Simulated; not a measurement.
# Re2Ga2Ge2, a composed functional: a self-consistent calculation at fixed positions

Program: an electronic-structure code (development build), plane waves with its own PAW datasets. The cell is a known structure type with other elements put in, at an estimated volume. It was generated, and needn't be a real material.

## Input

Lengths are in Å, energies in eV and positions fractional. Keys for the starting density, mixing and convergence are left out.

```yaml
crystal:
  lattice:
    - [3.27558, 0.0, 0.0]
    - [0.0, 3.27558, 0.0]
    - [0.0, 0.0, 8.259196]
  atoms:
    - { symbol: Re, position: [0.75, 0.75, 0.73063] }
    - { symbol: Re, position: [0.25, 0.25, 0.26937] }
    - { symbol: Ga, position: [0.25, 0.25, 0.9146] }
    - { symbol: Ga, position: [0.75, 0.75, 0.0854] }
    - { symbol: Ge, position: [0.75, 0.75, 0.4152] }
    - { symbol: Ge, position: [0.25, 0.25, 0.5848] }
kpoints:
  mp_grid: { grid: [6, 6, 2], shift: [0.0, 0.0, 0.5] }
magnetization:
  spin_polarized: false
scf:
  occupations: { method: fermi_dirac }
  lower_state_search: "off"
hamiltonian:
  pseudopotentials: { kind: paw }
  xc: { exchange: r2scan, correlation: pbe }
basis:
  ecutwfc: 500
```

## Result

- Free energy: -37941.5943 eV per cell, -6323.5990 eV per atom (its zero depends on the PAW datasets)
- Energy extrapolated to zero smearing: -37941.5920 eV per cell
- Valence electrons: 84
- k-points at the start of the run: 10
- Spin: not polarised

Electrons near each atom are the smooth valence density's integral over a sphere (radii in Å: Re 1.40, Ga 1.40, Ge 1.40). The spheres may overlap, only waves up to 11 Å⁻¹ are summed, and the values aren't ionic charges.

| Atom | Electrons |
|---|---|
| Re 1 | 13.79 |
| Re 2 | 13.79 |
| Ga 3 | 12.31 |
| Ga 4 | 12.31 |
| Ge 5 | 13.55 |
| Ge 6 | 13.55 |

Long-wave Fourier components of the smooth valence density, as its integral over the cell times exp(-iG·r), in electrons:

| h k l | d, Å | Re | Im |
|---|---|---|---|
| 0 0 1 | 8.259 | -4.97 | 0.00 |
| 0 1 1 | 3.045 | 2.57 | 0.00 |
| 0 1 -1 | 3.045 | -2.57 | 0.00 |
| 1 0 1 | 3.045 | 2.57 | 0.00 |
| 1 0 -1 | 3.045 | -2.57 | 0.00 |
| 0 0 3 | 2.753 | 5.23 | 0.00 |
| 0 1 2 | 2.566 | 2.51 | 0.00 |
| 0 1 -2 | 2.566 | -2.51 | 0.00 |
| 1 0 2 | 2.566 | 2.51 | 0.00 |
| 1 0 -2 | 2.566 | -2.51 | 0.00 |
| 1 1 0 | 2.316 | -43.5 | 0.00 |
| 1 -1 0 | 2.316 | 43.5 | 0.00 |
| 1 1 1 | 2.230 | 2.13 | 0.00 |
| 1 1 -1 | 2.230 | 2.13 | 0.00 |

This state isn't known to be the ground state.
